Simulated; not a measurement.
# Au4Ca4Pb2, PBE: a self-consistent calculation at fixed positions

Program: an electronic-structure code (development build), plane waves with its own PAW datasets. The cell is a crystal's, with a point defect. It was generated, and needn't be a real material.

## Input

Lengths are in Å, energies in eV and positions fractional. Keys for the starting density, mixing and convergence are left out.

```yaml
crystal:
  lattice:
    - [8.067272, 0.163807, -0.075878]
    - [0.163807, 7.850286, 0.145453]
    - [-0.036111, 0.069223, 3.728788]
  atoms:
    - { symbol: Au, position: [0.143382, 0.659587, 0.458969] }
    - { symbol: Ca, position: [0.301405, 0.167383, 0.478564] }
    - { symbol: Ca, position: [0.835631, 0.338454, 0.510992] }
    - { symbol: Ca, position: [0.665759, 0.806791, 0.535088] }
    - { symbol: Au, position: [0.631178, 0.139052, 0.014223] }
    - { symbol: Au, position: [0.868247, 0.606984, 0.973758] }
    - { symbol: Au, position: [0.340369, 0.865443, 0.019428] }
    - { symbol: Ca, position: [0.13109, 0.39191, 0.939819] }
    - { symbol: Pb, position: [0.98083, 0.006967, 0.072773] }
    - { symbol: Pb, position: [0.528405, 0.492383, 0.934405] }
kpoints:
  mp_grid: { grid: [3, 3, 5], shift: [0.0, 0.0, 0.5] }
magnetization:
  spin_polarized: false
scf:
  occupations: { method: fermi_dirac }
  lower_state_search: "off"
hamiltonian:
  pseudopotentials: { kind: paw }
  xc: pbe
basis:
  ecutwfc: 420
```

## Result

- Free energy: -83679.9640 eV per cell, -8367.9964 eV per atom (its zero depends on the PAW datasets)
- Energy extrapolated to zero smearing: -83679.8910 eV per cell
- Valence electrons: 144
- k-points at the start of the run: 23
- Spin: not polarised

Electrons near each atom are the smooth valence density's integral over a sphere (radii in Å: Au 1.40, Ca 1.40, Pb 1.40). The spheres may overlap, only waves up to 11 Å⁻¹ are summed, and the values aren't ionic charges.

| Atom | Electrons |
|---|---|
| Au 1 | 17.80 |
| Ca 2 | 8.54 |
| Ca 3 | 8.65 |
| Ca 4 | 8.51 |
| Au 5 | 17.85 |
| Au 6 | 18.00 |
| Au 7 | 17.78 |
| Ca 8 | 8.81 |
| Pb 9 | 12.05 |
| Pb 10 | 12.09 |

Long-wave Fourier components of the smooth valence density, as its integral over the cell times exp(-iG·r), in electrons:

| h k l | d, Å | Re | Im |
|---|---|---|---|
| 1 0 0 | 8.061 | 4.86 | 1.33 |
| 0 1 0 | 7.841 | -4.38 | 11.8 |
| 1 1 0 | 5.742 | -1.72 | 3.82 |
| 1 -1 0 | 5.507 | -25.9 | -13.9 |
| 2 0 0 | 4.030 | -5.95 | -4.70 |
| 0 2 0 | 3.921 | 1.93 | -15.2 |
| 0 0 1 | 3.726 | 30.8 | -1.09 |
| 2 1 0 | 3.647 | -10.7 | 0.12 |
| 1 2 0 | 3.585 | 15.8 | -5.19 |
| 2 -1 0 | 3.525 | 4.24 | 6.31 |
| 1 -2 0 | 3.469 | -7.54 | 13.3 |
| 0 1 1 | 3.416 | 8.70 | -13.1 |
| 1 0 -1 | 3.409 | -3.78 | 15.9 |
| 1 0 1 | 3.357 | -14.6 | 6.54 |

This state isn't known to be the ground state.
